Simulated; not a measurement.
# Be2, PBE: a self-consistent calculation at fixed positions

Program: an electronic-structure code (development build), plane waves with its own PAW datasets. The cell matches entry 9012024 of the Crystallography Open Database, at 1.006 times its volume per atom.

## Input

Lengths are in Å, energies in eV and positions fractional. Keys for the starting density, mixing and convergence are left out.

```yaml
crystal:
  lattice:
    - [2.323699, 0.0, 0.0]
    - [-1.161849, 2.012386, 0.0]
    - [0.0, 0.0, 3.632602]
  atoms:
    - { symbol: Be, position: [0.33333, 0.66667, 0.25] }
    - { symbol: Be, position: [0.66666, 0.33333, 0.75] }
kpoints:
  mp_grid: { grid: [9, 9, 5], shift: [0.0, 0.0, 0.0] }
magnetization:
  spin_polarized: false
scf:
  occupations: { method: fermi_dirac }
  lower_state_search: "off"
hamiltonian:
  pseudopotentials: { kind: paw }
  xc: pbe
basis:
  ecutwfc: 420
```

## Result

- Free energy: -185.5113 eV per cell, -92.7557 eV per atom (its zero depends on the PAW datasets)
- Energy extrapolated to zero smearing: -185.5093 eV per cell
- Valence electrons: 4
- k-points at the start of the run: 36
- Spin: not polarised

Electrons near each atom are the smooth valence density's integral over a sphere (radii in Å: Be 1.31). The spheres may overlap, only waves up to 11 Å⁻¹ are summed, and the values aren't ionic charges.

| Atom | Electrons |
|---|---|
| Be 1 | 2.23 |
| Be 2 | 2.23 |

Long-wave Fourier components of the smooth valence density, as its integral over the cell times exp(-iG·r), in electrons:

| h k l | d, Å | Re | Im |
|---|---|---|---|
| 0 1 0 | 2.012 | -0.09 | 0.00 |
| 1 0 0 | 2.012 | -0.09 | 0.00 |
| 1 -1 0 | 2.012 | -0.09 | 0.00 |
| 0 0 2 | 1.816 | 0.06 | 0.00 |
| 1 -1 1 | 1.760 | -0.08 | 0.00 |
| 1 -1 -1 | 1.760 | 0.08 | 0.00 |
| 0 1 1 | 1.760 | -0.08 | 0.00 |
| 0 1 -1 | 1.760 | 0.08 | 0.00 |
| 1 0 1 | 1.760 | 0.08 | 0.00 |
| 1 0 -1 | 1.760 | -0.08 | 0.00 |
| 0 1 2 | 1.348 | -0.04 | 0.00 |
| 0 1 -2 | 1.348 | -0.04 | 0.00 |
| 1 0 2 | 1.348 | -0.04 | 0.00 |
| 1 0 -2 | 1.348 | -0.04 | 0.00 |

This state isn't known to be the ground state.
